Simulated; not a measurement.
# NaO5S2, r2SCAN: a self-consistent calculation at fixed positions

Program: an electronic-structure code (development build), plane waves with its own PAW datasets. The system is an isolated atom, molecule or cluster in a periodic box.

## Input

Lengths are in Å, energies in eV and positions fractional. Keys for the starting density, mixing and convergence are left out.

```yaml
crystal:
  lattice:
    - [12.101358, 0.0, 0.0]
    - [0.0, 12.541419, 0.0]
    - [0.0, 0.0, 17.155783]
  atoms:
    - { symbol: Na, position: [0.385932591, 0.591525193, 0.517952321], spin: 0.125 }
    - { symbol: O, position: [0.472125051, 0.443513726, 0.590976973], spin: 0.125 }
    - { symbol: S, position: [0.519629154, 0.370034402, 0.653894842], spin: 0.125 }
    - { symbol: O, position: [0.433005921, 0.362003769, 0.714016418], spin: 0.125 }
    - { symbol: O, position: [0.614067409, 0.442538733, 0.689004402], spin: 0.125 }
    - { symbol: O, position: [0.525266055, 0.557668337, 0.413055909], spin: 0.125 }
    - { symbol: S, position: [0.613076328, 0.559246316, 0.348240308], spin: 0.125 }
    - { symbol: O, position: [0.562720598, 0.637996231, 0.285983582], spin: 0.125 }
kpoints:
  mp_grid: { grid: [1, 1, 1], shift: [0.0, 0.0, 0.0] }
magnetization:
  spin_polarized: true
scf:
  occupations: { method: fermi_dirac, width: 0.0469 }
hamiltonian:
  pseudopotentials: { kind: paw }
  xc: r2scan
basis:
  ecutwfc: 500
```

## Result

- Free energy: -6136.2905 eV per cell, -767.0363 eV per atom (its zero depends on the PAW datasets)
- Energy extrapolated to zero smearing: -6136.2638 eV per cell
- Valence electrons: 51
- k-points at the start of the run: 1
- Spin: collinear
- Total spin moment of the cell: about 1.5 μB

Electrons near each atom are the smooth valence density's integral over a sphere (radii in Å: Na 1.40, O 0.95, S 1.32). The spheres may overlap, only waves up to 11 Å⁻¹ are summed, and the values aren't ionic charges. The spin moments are the program's own, from other spheres that don't overlap.

| Atom | Electrons | Spin moment, μB |
|---|---|---|
| Na 1 | 8.06 | 0.00 |
| O 2 | 5.82 | 0.17 |
| S 3 | 8.09 | 0.06 |
| O 4 | 5.84 | 0.21 |
| O 5 | 5.68 | 0.34 |
| O 6 | 5.77 | 0.04 |
| S 7 | 6.67 | 0.03 |
| O 8 | 5.66 | 0.06 |

Long-wave Fourier components of the smooth valence density, as its integral over the cell times exp(-iG·r), in electrons:

| h k l | d, Å | Re | Im |
|---|---|---|---|
| 0 0 1 | 17.156 | -30.1 | 6.95 |
| 0 1 0 | 12.541 | -40.8 | 0.25 |
| 1 0 0 | 12.101 | -43.5 | 2.57 |
| 0 1 1 | 10.125 | 42.7 | -7.74 |
| 0 1 -1 | 10.125 | 7.69 | 2.75 |
| 1 0 1 | 9.889 | 30.5 | -4.49 |
| 1 0 -1 | 9.889 | 20.8 | 7.59 |
| 1 1 0 | 8.708 | 33.8 | -2.09 |
| 1 -1 0 | 8.708 | 35.5 | -3.08 |
| 0 0 2 | 8.578 | -5.46 | -6.11 |
| 1 1 1 | 7.765 | -41.5 | 7.58 |
| 1 1 -1 | 7.765 | -4.40 | -6.87 |
| 1 -1 1 | 7.765 | -7.67 | -0.84 |
| 1 -1 -1 | 7.765 | -32.3 | -4.34 |

This state isn't known to be the ground state.
